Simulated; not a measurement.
# Sb, a composed functional: a self-consistent calculation at fixed positions

Program: an electronic-structure code (development build), plane waves with its own PAW datasets. The cell is a known structure type with other elements put in, at an estimated volume. It was generated, and needn't be a real material.

## Input

Lengths are in Å, energies in eV and positions fractional. Keys for the starting density, mixing and convergence are left out.

```yaml
crystal:
  lattice:
    - [0.0, 3.038793, 3.038793]
    - [3.038793, 0.0, 3.038793]
    - [3.038793, 3.038793, 0.0]
  atoms:
    - { symbol: Sb, position: [0.0, 0.0, 0.0] }
kpoints:
  mp_grid: { grid: [3, 3, 3], shift: [0, 0, 0] }
magnetization:
  spin_polarized: false
scf:
  occupations: { method: gaussian, width: 0.0403 }
hamiltonian:
  pseudopotentials: { kind: paw }
  xc:
    exchange: pbe
    correlation: pbe
    exx: { coeff: 0.483, omega: 0.326 }
basis:
  ecutwfc: 420
```

## Result

The hybrid ran on the mesh above. Its free energy and density were then corrected to a 5×5×5 mesh, by adding the change that a PBE run showed between the two meshes.

- Free energy: -6490.4617 eV per cell, -6490.4617 eV per atom (its zero depends on the PAW datasets)
- Valence electrons: 15
- k-points at the start of the run: 4
- Spin: not polarised

Electrons near each atom are the smooth valence density's integral over a sphere (radii in Å: Sb 1.40). The spheres may overlap, only waves up to 11 Å⁻¹ are summed, and the values aren't ionic charges.

| Atom | Electrons |
|---|---|
| Sb 1 | 12.62 |

Long-wave Fourier components of the smooth valence density, as its integral over the cell times exp(-iG·r), in electrons:

| h k l | d, Å | Re | Im |
|---|---|---|---|
| 0 0 1 | 3.509 | 9.78 | 0.00 |
| 0 1 0 | 3.509 | 9.78 | 0.00 |
| 1 0 0 | 3.509 | 9.78 | 0.00 |
| 1 1 1 | 3.509 | 9.78 | 0.00 |
| 0 1 1 | 3.039 | 8.80 | 0.00 |
| 1 0 1 | 3.039 | 8.80 | 0.00 |
| 1 1 0 | 3.039 | 8.80 | 0.00 |
| 0 1 -1 | 2.149 | 6.44 | 0.00 |
| 1 0 -1 | 2.149 | 6.44 | 0.00 |
| 1 1 2 | 2.149 | 6.44 | 0.00 |
| 1 2 1 | 2.149 | 6.44 | 0.00 |
| 1 -1 0 | 2.149 | 6.44 | 0.00 |
| 2 1 1 | 2.149 | 6.44 | 0.00 |
| 0 1 2 | 1.833 | 5.32 | 0.00 |

This state isn't known to be the ground state.
